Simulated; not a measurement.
# Fe2O2Cl2, PBE: a self-consistent calculation at fixed positions

Program: an electronic-structure code (development build), plane waves with its own PAW datasets. The cell matches entry 9009191 of the Crystallography Open Database, at 0.965 times its volume per atom.

## Input

Lengths are in Å, energies in eV and positions fractional. Keys for the starting density, mixing and convergence are left out.

```yaml
crystal:
  lattice:
    - [3.7056097, 0.0, 0.0]
    - [0.0, 3.26093654, 0.0]
    - [0.0, 0.0, 7.55944379]
  atoms:
    - { symbol: Fe, position: [0.0, 0.5, 0.097] }
    - { symbol: Fe, position: [0.5, 0.0, 0.903] }
    - { symbol: O, position: [0.0, 0.0, 0.917] }
    - { symbol: O, position: [0.5, 0.5, 0.083] }
    - { symbol: Cl, position: [0.0, 0.0, 0.305] }
    - { symbol: Cl, position: [0.5, 0.5, 0.695] }
kpoints:
  mp_grid: { grid: [5, 6, 3], shift: [0.0, 0.0, 0.0] }
magnetization:
  spin_polarized: true
scf:
  occupations: { method: fermi_dirac }
hamiltonian:
  pseudopotentials: { kind: paw }
  xc: pbe
basis:
  ecutwfc: 420
```

## Result

- Free energy: -12255.0200 eV per cell, -2042.5033 eV per atom (its zero depends on the PAW datasets)
- Energy extrapolated to zero smearing: -12254.9291 eV per cell
- Valence electrons: 58
- k-points at the start of the run: 46 (the crystal's symmetry wasn't imposed)
- Spin: collinear
- Total spin moment of the cell: about 0.0 μB

Electrons near each atom are the smooth valence density's integral over a sphere (radii in Å: Fe 1.40, O 0.95, Cl 1.28). The spheres may overlap, only waves up to 11 Å⁻¹ are summed, and the values aren't ionic charges. The spin moments are the program's own, from other spheres that don't overlap.

| Atom | Electrons | Spin moment, μB |
|---|---|---|
| Fe 1 | 16.33 | -2.80 |
| Fe 2 | 16.33 | 2.80 |
| O 3 | 5.73 | 0.06 |
| O 4 | 5.73 | -0.06 |
| Cl 5 | 6.28 | -0.16 |
| Cl 6 | 6.28 | 0.16 |

Long-wave Fourier components of the smooth valence density, as its integral over the cell times exp(-iG·r), in electrons:

| h k l | d, Å | Re | Im |
|---|---|---|---|
| 0 0 1 | 7.559 | 30.1 | 0.00 |
| 0 0 2 | 3.780 | 6.56 | 0.00 |
| 1 0 1 | 3.327 | 0.00 | -16.4 |
| 1 0 -1 | 3.327 | 0.00 | 16.4 |
| 0 1 1 | 2.994 | 0.00 | 10.7 |
| 0 1 -1 | 2.994 | 0.00 | -10.7 |
| 1 0 2 | 2.646 | 0.00 | -9.16 |
| 1 0 -2 | 2.646 | 0.00 | 9.16 |
| 0 0 3 | 2.520 | -0.73 | 0.00 |
| 0 1 2 | 2.469 | 0.00 | 28.5 |
| 0 1 -2 | 2.469 | 0.00 | -28.5 |
| 1 1 0 | 2.448 | -7.36 | 0.00 |
| 1 -1 0 | 2.448 | -7.36 | 0.00 |
| 1 1 1 | 2.329 | -10.8 | 0.00 |

This state isn't known to be the ground state.
